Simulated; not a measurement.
# In3N3Sc9, a composed functional: a self-consistent calculation at fixed positions

Program: an electronic-structure code (development build), plane waves with its own PAW datasets. The cell is a slab in vacuum. It was generated, and needn't be a real material.

## Input

Lengths are in Å, energies in eV and positions fractional. Keys for the starting density, mixing and convergence are left out.

```yaml
crystal:
  lattice:
    - [4.427352, 0.0, 0.0]
    - [-0.036673, 4.404705, 0.0]
    - [0.0, 0.0, 28.12597568]
  atoms:
    - { symbol: In, position: [0.998257, 0.987458, 0.30221174] }
    - { symbol: In, position: [0.011831, 0.979778, 0.45522198] }
    - { symbol: In, position: [0.99577, 0.938619, 0.61143379] }
    - { symbol: "N", position: [0.512456, 0.468265, 0.37553704] }
    - { symbol: "N", position: [0.525958, 0.462656, 0.53717411] }
    - { symbol: "N", position: [0.502917, 0.42345, 0.69778826] }
    - { symbol: Sc, position: [0.509966, 0.48971, 0.30276905] }
    - { symbol: Sc, position: [0.50614, 0.49235, 0.45839904] }
    - { symbol: Sc, position: [0.531112, 0.441237, 0.61353338] }
    - { symbol: Sc, position: [0.018648, 0.492176, 0.38356387] }
    - { symbol: Sc, position: [0.004859, 0.456416, 0.53793537] }
    - { symbol: Sc, position: [0.995171, 0.439314, 0.68889503] }
    - { symbol: Sc, position: [0.507614, 0.981262, 0.37867299] }
    - { symbol: Sc, position: [0.500087, 0.989188, 0.53259469] }
    - { symbol: Sc, position: [0.512136, 0.962481, 0.69333769] }
kpoints:
  mp_grid: { grid: [4, 4, 1], shift: [0.0, 0.0, 0.0] }
magnetization:
  spin_polarized: false
scf:
  occupations: { method: fermi_dirac, width: 0.0882 }
  lower_state_search: "off"
hamiltonian:
  pseudopotentials: { kind: paw }
  xc: { exchange: pbe, correlation: vwn5 }
efield:
  axis: 3
  dipole_correction: true
  amplitude: -0.125
basis:
  ecutwfc: 420
```

## Result

- Free energy: -37569.2673 eV per cell, -2504.6178 eV per atom (its zero depends on the PAW datasets)
- Energy extrapolated to zero smearing: -37569.1561 eV per cell
- Valence electrons: 153
- k-points at the start of the run: 10
- Spin: not polarised

Electrons near each atom are the smooth valence density's integral over a sphere (radii in Å: In 1.40, N 1.02, Sc 1.40). The spheres may overlap, only waves up to 11 Å⁻¹ are summed, and the values aren't ionic charges.

| Atom | Electrons |
|---|---|
| In 1 | 11.60 |
| In 2 | 11.77 |
| In 3 | 11.76 |
| N 4 | 5.01 |
| N 5 | 5.02 |
| N 6 | 4.89 |
| Sc 7 | 9.65 |
| Sc 8 | 9.75 |
| Sc 9 | 9.78 |
| Sc 10 | 9.78 |
| Sc 11 | 9.81 |
| Sc 12 | 9.66 |
| Sc 13 | 9.81 |
| Sc 14 | 9.82 |
| Sc 15 | 9.72 |

Long-wave Fourier components of the smooth valence density, as its integral over the cell times exp(-iG·r), in electrons:

| h k l | d, Å | Re | Im |
|---|---|---|---|
| 0 0 1 | 28.126 | -104 | -0.79 |
| 0 0 2 | 14.063 | 10.9 | 0.78 |
| 0 0 3 | 9.375 | 33.7 | -0.42 |
| 0 0 4 | 7.032 | -11.1 | -0.33 |
| 0 0 5 | 5.625 | -19.2 | 2.80 |
| 0 0 6 | 4.688 | 10.6 | -6.49 |
| 1 0 0 | 4.427 | -7.30 | 3.25 |
| 0 1 0 | 4.405 | -6.49 | -4.21 |
| 1 0 1 | 4.373 | 2.67 | -4.67 |
| 1 0 -1 | 4.373 | 6.46 | 1.08 |
| 0 1 1 | 4.352 | 8.26 | -0.64 |
| 0 1 -1 | 4.352 | 1.42 | 5.40 |
| 1 0 2 | 4.223 | 3.10 | -1.25 |
| 1 0 -2 | 4.223 | -2.36 | -0.61 |

This state isn't known to be the ground state.
